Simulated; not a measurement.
# Rb4Ga2S6, PBE: a self-consistent calculation at fixed positions

Program: an electronic-structure code (development build), plane waves with its own PAW datasets. The cell is a slab in vacuum. It was generated, and needn't be a real material.

## Input

Lengths are in Å, energies in eV and positions fractional. Keys for the starting density, mixing and convergence are left out.

```yaml
crystal:
  lattice:
    - [7.530564, 0.0, 0.0]
    - [-3.30981, -12.473913, 0.0]
    - [0.0, 0.0, 18.78409437]
  atoms:
    - { symbol: Rb, position: [0.678411, 0.544361, 0.55353611] }
    - { symbol: Rb, position: [0.620853, 0.898274, 0.5661227] }
    - { symbol: Rb, position: [0.162152, 0.597399, 0.42878933] }
    - { symbol: Rb, position: [0.829504, 0.211916, 0.47297058] }
    - { symbol: Ga, position: [0.172269, 0.023437, 0.4850839] }
    - { symbol: Ga, position: [0.944105, 0.846587, 0.40916632] }
    - { symbol: S, position: [0.248893, 0.633513, 0.5974285] }
    - { symbol: S, position: [0.168985, 0.83169, 0.48259808] }
    - { symbol: S, position: [0.4238, 0.088575, 0.4659761] }
    - { symbol: S, position: [0.600494, 0.761157, 0.4025715] }
    - { symbol: S, position: [0.033148, 0.0563, 0.57418321] }
    - { symbol: S, position: [0.297095, 0.379819, 0.50289537] }
kpoints:
  mp_grid: { grid: [3, 2, 1], shift: [0.0, 0.0, 0.0] }
magnetization:
  spin_polarized: false
scf:
  occupations: { method: fermi_dirac }
hamiltonian:
  pseudopotentials: { kind: paw }
  xc: pbe
basis:
  ecutwfc: 420
```

## Result

- Free energy: -26049.5508 eV per cell, -2170.7959 eV per atom (its zero depends on the PAW datasets)
- Energy extrapolated to zero smearing: -26049.3637 eV per cell
- Valence electrons: 98
- k-points at the start of the run: 4
- Spin: not polarised

Electrons near each atom are the smooth valence density's integral over a sphere (radii in Å: Rb 1.40, Ga 1.40, S 1.32). The spheres may overlap, only waves up to 11 Å⁻¹ are summed, and the values aren't ionic charges.

| Atom | Electrons |
|---|---|
| Rb 1 | 7.43 |
| Rb 2 | 7.44 |
| Rb 3 | 7.45 |
| Rb 4 | 7.44 |
| Ga 5 | 12.82 |
| Ga 6 | 11.81 |
| S 7 | 4.93 |
| S 8 | 5.23 |
| S 9 | 5.57 |
| S 10 | 5.04 |
| S 11 | 5.34 |
| S 12 | 4.95 |

Long-wave Fourier components of the smooth valence density, as its integral over the cell times exp(-iG·r), in electrons:

| h k l | d, Å | Re | Im |
|---|---|---|---|
| 0 0 1 | 18.784 | -88.8 | -6.01 |
| 0 1 0 | 12.474 | 19.0 | 18.6 |
| 0 1 1 | 10.391 | -13.0 | -18.1 |
| 0 1 -1 | 10.391 | -23.2 | -10.3 |
| 0 0 2 | 9.392 | 65.1 | 10.2 |
| 0 1 2 | 7.503 | 7.66 | 9.71 |
| 0 1 -2 | 7.503 | 23.2 | -3.47 |
| 1 0 0 | 7.279 | 12.5 | -10.4 |
| 1 -1 0 | 7.133 | 11.7 | -4.00 |
| 1 0 1 | 6.787 | -11.2 | 4.35 |
| 1 0 -1 | 6.787 | -11.3 | 16.5 |
| 1 -1 1 | 6.669 | -15.1 | 3.48 |
| 1 -1 -1 | 6.669 | -5.43 | 6.66 |
| 0 0 3 | 6.261 | -35.9 | -11.6 |

This state isn't known to be the ground state.
